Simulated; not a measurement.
# Pd3LuB, r2SCAN: a self-consistent calculation at fixed positions

Program: an electronic-structure code (development build), plane waves with its own PAW datasets. The cell matches entry 1511229 of the Crystallography Open Database, at 0.985 times its volume per atom.

## Input

Lengths are in Å, energies in eV and positions fractional. Keys for the starting density, mixing and convergence are left out.

```yaml
crystal:
  lattice:
    - [4.069915, 0.0, 0.0]
    - [0.0, 4.069915, 0.0]
    - [0.0, 0.0, 4.069915]
  atoms:
    - { symbol: Pd, position: [0.0, 0.5, 0.5] }
    - { symbol: Pd, position: [0.5, 0.0, 0.5] }
    - { symbol: Pd, position: [0.5, 0.5, 0.0] }
    - { symbol: Lu, position: [0.0, 0.0, 0.0] }
    - { symbol: B, position: [0.5, 0.5, 0.5] }
kpoints:
  mp_grid: { grid: [5, 5, 5], shift: [0.0, 0.0, 0.0] }
magnetization:
  spin_polarized: false
scf:
  occupations: { method: gaussian, width: 0.2551 }
  lower_state_search: "off"
hamiltonian:
  pseudopotentials: { kind: paw }
  xc: r2scan
basis:
  ecutwfc: 500
```

## Result

- Free energy: -35859.9184 eV per cell, -7171.9837 eV per atom (its zero depends on the PAW datasets)
- Energy extrapolated to zero smearing: -35859.8751 eV per cell
- Valence electrons: 82
- k-points at the start of the run: 10
- Spin: not polarised

Electrons near each atom are the smooth valence density's integral over a sphere (radii in Å: Pd 1.40, Lu 1.40, B 1.15). The spheres may overlap, only waves up to 11 Å⁻¹ are summed, and the values aren't ionic charges.

| Atom | Electrons |
|---|---|
| Pd 1 | 17.84 |
| Pd 2 | 17.84 |
| Pd 3 | 17.84 |
| Lu 4 | 23.01 |
| B 5 | 3.64 |

Long-wave Fourier components of the smooth valence density, as its integral over the cell times exp(-iG·r), in electrons:

| h k l | d, Å | Re | Im |
|---|---|---|---|
| 0 0 1 | 4.070 | 3.86 | 0.00 |
| 0 1 0 | 4.070 | 3.86 | 0.00 |
| 1 0 0 | 4.070 | 3.86 | 0.00 |
| 0 1 1 | 2.878 | 6.72 | 0.00 |
| 0 1 -1 | 2.878 | 6.72 | 0.00 |
| 1 0 1 | 2.878 | 6.72 | 0.00 |
| 1 0 -1 | 2.878 | 6.72 | 0.00 |
| 1 1 0 | 2.878 | 6.72 | 0.00 |
| 1 -1 0 | 2.878 | 6.72 | 0.00 |
| 1 1 1 | 2.350 | 41.2 | 0.00 |
| 1 1 -1 | 2.350 | 41.2 | 0.00 |
| 1 -1 1 | 2.350 | 41.2 | 0.00 |
| 1 -1 -1 | 2.350 | 41.2 | 0.00 |
| 0 0 2 | 2.035 | 36.0 | 0.00 |

This state isn't known to be the ground state.
